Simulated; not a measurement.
# Ta2V4, a composed functional: a self-consistent calculation at fixed positions

Program: an electronic-structure code (development build), plane waves with its own PAW datasets. The cell matches entry 1527465 of the Crystallography Open Database, at 1.001 times its volume per atom.

## Input

Lengths are in Å, energies in eV and positions fractional. Keys for the starting density, mixing and convergence are left out.

```yaml
crystal:
  lattice:
    - [0.0, 3.58110157, 3.58110157]
    - [3.58110157, 0.0, 3.58110157]
    - [3.58110157, 3.58110157, 0.0]
  atoms:
    - { symbol: Ta, position: [0.0, 0.0, 0.0] }
    - { symbol: Ta, position: [0.25, 0.25, 0.25] }
    - { symbol: V, position: [0.625, 0.625, 0.625] }
    - { symbol: V, position: [0.125, 0.625, 0.625] }
    - { symbol: V, position: [0.625, 0.625, 0.125] }
    - { symbol: V, position: [0.625, 0.125, 0.625] }
kpoints:
  mp_grid: { grid: [3, 3, 3], shift: [0, 0, 0] }
magnetization:
  spin_polarized: false
scf:
  occupations: { method: fermi_dirac }
hamiltonian:
  pseudopotentials: { kind: paw }
  xc: { preset: r2scan0, exx: 0.054 }
basis:
  ecutwfc: 500
```

## Result

The hybrid ran on the mesh above. Its free energy and density were then corrected to a 4×4×4 mesh, by adding the change that an r2SCAN run showed between the two meshes.

- Free energy: -31553.7063 eV per cell, -5258.9510 eV per atom (its zero depends on the PAW datasets)
- Valence electrons: 78
- k-points at the start of the run: 4
- Spin: not polarised

Electrons near each atom are the smooth valence density's integral over a sphere (radii in Å: Ta 1.40, V 1.40). The spheres may overlap, only waves up to 11 Å⁻¹ are summed, and the values aren't ionic charges.

| Atom | Electrons |
|---|---|
| Ta 1 | 11.09 |
| Ta 2 | 11.09 |
| V 3 | 12.58 |
| V 4 | 12.58 |
| V 5 | 12.58 |
| V 6 | 12.58 |

Long-wave Fourier components of the smooth valence density, as its integral over the cell times exp(-iG·r), in electrons:

| h k l | d, Å | Re | Im |
|---|---|---|---|
| 0 0 1 | 4.135 | -5.42 | 5.42 |
| 0 1 0 | 4.135 | -5.42 | 5.42 |
| 1 0 0 | 4.135 | -5.42 | 5.42 |
| 1 1 1 | 4.135 | -5.42 | -5.42 |
| 0 1 -1 | 2.532 | 10.3 | 0.00 |
| 1 0 -1 | 2.532 | 10.3 | 0.00 |
| 1 1 2 | 2.532 | 10.3 | 0.00 |
| 1 2 1 | 2.532 | 10.3 | 0.00 |
| 1 -1 0 | 2.532 | 10.3 | 0.00 |
| 2 1 1 | 2.532 | 10.3 | 0.00 |
| 0 1 2 | 2.159 | 12.6 | 12.6 |
| 0 2 1 | 2.159 | 12.6 | 12.6 |
| 1 0 2 | 2.159 | 12.6 | 12.6 |
| 1 1 -1 | 2.159 | 12.6 | -12.6 |

This state isn't known to be the ground state.
